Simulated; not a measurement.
# B6Th, r2SCAN: a self-consistent calculation at fixed positions

Program: an electronic-structure code (development build), plane waves with its own PAW datasets. The cell is disordered. It was generated, and needn't be a real material.

## Input

Lengths are in Å, energies in eV and positions fractional. Keys for the starting density, mixing and convergence are left out.

```yaml
crystal:
  lattice:
    - [4.015575, 0.523347, 0.57294]
    - [0.266405, 4.264337, 0.909793]
    - [0.768811, -1.012607, 4.008911]
  atoms:
    - { symbol: B, position: [0.669675, 0.575383, 0.566994] }
    - { symbol: B, position: [0.06063, 0.798119, 0.620948] }
    - { symbol: B, position: [0.690516, 0.132142, 0.610618] }
    - { symbol: B, position: [0.404378, 0.838246, 0.247956] }
    - { symbol: B, position: [0.414801, 0.424124, 0.332501] }
    - { symbol: B, position: [0.886415, 0.842582, 0.265853] }
    - { symbol: Th, position: [0.052438, 0.305617, 0.95217] }
kpoints:
  mp_grid: { grid: [5, 4, 5], shift: [0.5, 0.0, 0.0] }
magnetization:
  spin_polarized: false
scf:
  occupations: { method: gaussian, width: 0.0276 }
  lower_state_search: "off"
hamiltonian:
  pseudopotentials: { kind: paw }
  xc: r2scan
basis:
  ecutwfc: 500
```

## Result

- Free energy: -14177.1612 eV per cell, -2025.3087 eV per atom (its zero depends on the PAW datasets)
- Energy extrapolated to zero smearing: -14177.1605 eV per cell
- Valence electrons: 30
- k-points at the start of the run: 51
- Spin: not polarised

Electrons near each atom are the smooth valence density's integral over a sphere (radii in Å: B 1.15, Th 1.40). The spheres may overlap, only waves up to 11 Å⁻¹ are summed, and the values aren't ionic charges.

| Atom | Electrons |
|---|---|
| B 1 | 2.90 |
| B 2 | 3.09 |
| B 3 | 3.08 |
| B 4 | 2.81 |
| B 5 | 3.00 |
| B 6 | 3.20 |
| Th 7 | 8.95 |

Long-wave Fourier components of the smooth valence density, as its integral over the cell times exp(-iG·r), in electrons:

| h k l | d, Å | Re | Im |
|---|---|---|---|
| 0 1 0 | 4.249 | -1.71 | -2.52 |
| 0 0 1 | 4.018 | 0.35 | -0.30 |
| 1 0 0 | 3.818 | 4.02 | 0.04 |
| 1 0 1 | 3.294 | 3.53 | -0.17 |
| 1 1 0 | 3.235 | -0.45 | -1.01 |
| 0 1 -1 | 3.063 | -3.12 | -3.69 |
| 0 1 1 | 2.795 | 1.52 | -3.65 |
| 1 1 1 | 2.775 | -2.44 | -3.60 |
| 1 -1 0 | 2.562 | 0.88 | 1.52 |
| 1 -1 1 | 2.460 | -0.42 | 1.77 |
| 1 0 -1 | 2.433 | 3.04 | -3.17 |
| 1 1 -1 | 2.324 | -2.46 | -2.06 |
| 0 2 0 | 2.125 | -1.29 | 1.71 |
| 1 2 0 | 2.071 | -0.21 | 1.69 |

This state isn't known to be the ground state.
